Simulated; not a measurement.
# F6TiPb2K, a composed functional: a self-consistent calculation at fixed positions

Program: an electronic-structure code (development build), plane waves with its own PAW datasets. The cell is a known structure type with other elements put in, at an estimated volume. It was generated, and needn't be a real material.

## Input

Lengths are in Å, energies in eV and positions fractional. Keys for the starting density, mixing and convergence are left out.

```yaml
crystal:
  lattice:
    - [0.0, 4.275186, 4.275186]
    - [4.275186, 0.0, 4.275186]
    - [4.275186, 4.275186, 0.0]
  atoms:
    - { symbol: F, position: [0.7807, 0.2193, 0.2193] }
    - { symbol: F, position: [0.2193, 0.7807, 0.2193] }
    - { symbol: F, position: [0.2193, 0.7807, 0.7807] }
    - { symbol: F, position: [0.7807, 0.2193, 0.7807] }
    - { symbol: F, position: [0.2193, 0.2193, 0.7807] }
    - { symbol: F, position: [0.7807, 0.7807, 0.2193] }
    - { symbol: Ti, position: [0.0, 0.0, 0.0] }
    - { symbol: Pb, position: [0.25, 0.25, 0.25] }
    - { symbol: Pb, position: [0.75, 0.75, 0.75] }
    - { symbol: K, position: [0.5, 0.5, 0.5] }
kpoints:
  mp_grid: { grid: [4, 4, 4], shift: [0.0, 0.0, 0.0] }
magnetization:
  spin_polarized: false
scf:
  occupations: { method: fermi_dirac }
  lower_state_search: "off"
hamiltonian:
  pseudopotentials: { kind: paw }
  xc: { exchange: r2scan, correlation: pbe }
total_charge: -1
basis:
  ecutwfc: 500
```

## Result

- Free energy: -32740.2922 eV per cell, -3274.0292 eV per atom (its zero depends on the PAW datasets)
- Energy extrapolated to zero smearing: -32740.1575 eV per cell
- Valence electrons: 92
- k-points at the start of the run: 8
- Spin: not polarised

Electrons near each atom are the smooth valence density's integral over a sphere (radii in Å: F 0.96, Ti 1.40, Pb 1.40, K 1.40). The spheres may overlap, only waves up to 11 Å⁻¹ are summed, and the values aren't ionic charges.

| Atom | Electrons |
|---|---|
| F 1 | 6.80 |
| F 2 | 6.80 |
| F 3 | 6.80 |
| F 4 | 6.80 |
| F 5 | 6.80 |
| F 6 | 6.80 |
| Ti 7 | 12.57 |
| Pb 8 | 11.93 |
| Pb 9 | 11.93 |
| K 10 | 8.05 |

Long-wave Fourier components of the smooth valence density, as its integral over the cell times exp(-iG·r), in electrons:

| h k l | d, Å | Re | Im |
|---|---|---|---|
| 0 0 1 | 4.937 | 9.90 | 0.00 |
| 0 1 0 | 4.937 | 9.90 | 0.00 |
| 1 0 0 | 4.937 | 9.90 | 0.00 |
| 1 1 1 | 4.937 | 9.90 | 0.00 |
| 0 1 1 | 4.275 | 8.99 | 0.00 |
| 1 0 1 | 4.275 | 8.99 | 0.00 |
| 1 1 0 | 4.275 | 8.99 | 0.00 |
| 1 2 1 | 3.023 | 17.9 | 0.00 |
| 2 1 1 | 3.023 | 17.9 | 0.00 |
| 0 1 -1 | 3.023 | 17.9 | 0.00 |
| 1 0 -1 | 3.023 | 17.9 | 0.00 |
| 1 1 2 | 3.023 | 17.9 | 0.00 |
| 1 -1 0 | 3.023 | 17.9 | 0.00 |
| 0 1 2 | 2.578 | 0.37 | 0.00 |

This state isn't known to be the ground state.
